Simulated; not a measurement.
# ONi, r2SCAN: a self-consistent calculation at fixed positions

Program: an electronic-structure code (development build), plane waves with its own PAW datasets. The system is an isolated atom, molecule or cluster in a periodic box.

## Input

Lengths are in Å, energies in eV and positions fractional. Keys for the starting density, mixing and convergence are left out.

```yaml
crystal:
  lattice:
    - [12.098618, 0.0, 0.0]
    - [0.0, 8.896771, 0.0]
    - [0.0, 0.0, 11.800865]
  atoms:
    - { symbol: O, position: [0.901361, 0.60416, 0.653843] }
    - { symbol: Ni, position: [0.038393, 0.656856, 0.495241] }
kpoints:
  mp_grid: { grid: [1, 1, 1], shift: [0.0, 0.0, 0.0] }
magnetization:
  spin_polarized: false
scf:
  occupations: { method: fermi_dirac }
  lower_state_search: "off"
hamiltonian:
  pseudopotentials: { kind: paw }
  xc: r2scan
basis:
  ecutwfc: 500
```

## Result

- Free energy: -6403.4427 eV per cell, -3201.7214 eV per atom (its zero depends on the PAW datasets)
- Energy extrapolated to zero smearing: -6403.2283 eV per cell
- Valence electrons: 24
- k-points at the start of the run: 1
- Spin: not polarised

Electrons near each atom are the smooth valence density's integral over a sphere (radii in Å: O 0.95, Ni 1.38). The spheres may overlap, only waves up to 11 Å⁻¹ are summed, and the values aren't ionic charges.

| Atom | Electrons |
|---|---|
| O 1 | 5.19 |
| Ni 2 | 16.71 |

Long-wave Fourier components of the smooth valence density, as its integral over the cell times exp(-iG·r), in electrons:

| h k l | d, Å | Re | Im |
|---|---|---|---|
| 1 0 0 | 12.099 | 21.9 | -0.43 |
| 0 0 1 | 11.801 | -20.8 | 4.70 |
| 0 1 0 | 8.897 | -14.3 | 17.9 |
| 1 0 1 | 8.448 | -22.3 | 5.63 |
| 1 0 -1 | 8.448 | -16.3 | -1.67 |
| 1 1 0 | 7.168 | -11.7 | 15.9 |
| 1 -1 0 | 7.168 | -14.0 | -17.0 |
| 0 1 1 | 7.104 | 9.29 | -19.6 |
| 0 1 -1 | 7.104 | 14.5 | -12.3 |
| 1 1 1 | 6.126 | 9.12 | -20.1 |
| 1 1 -1 | 6.126 | 8.66 | -10.9 |
| 1 -1 1 | 6.126 | 17.3 | 13.2 |
| 1 -1 -1 | 6.126 | 8.73 | 15.4 |
| 2 0 0 | 6.049 | 16.4 | -2.04 |

This state isn't known to be the ground state.
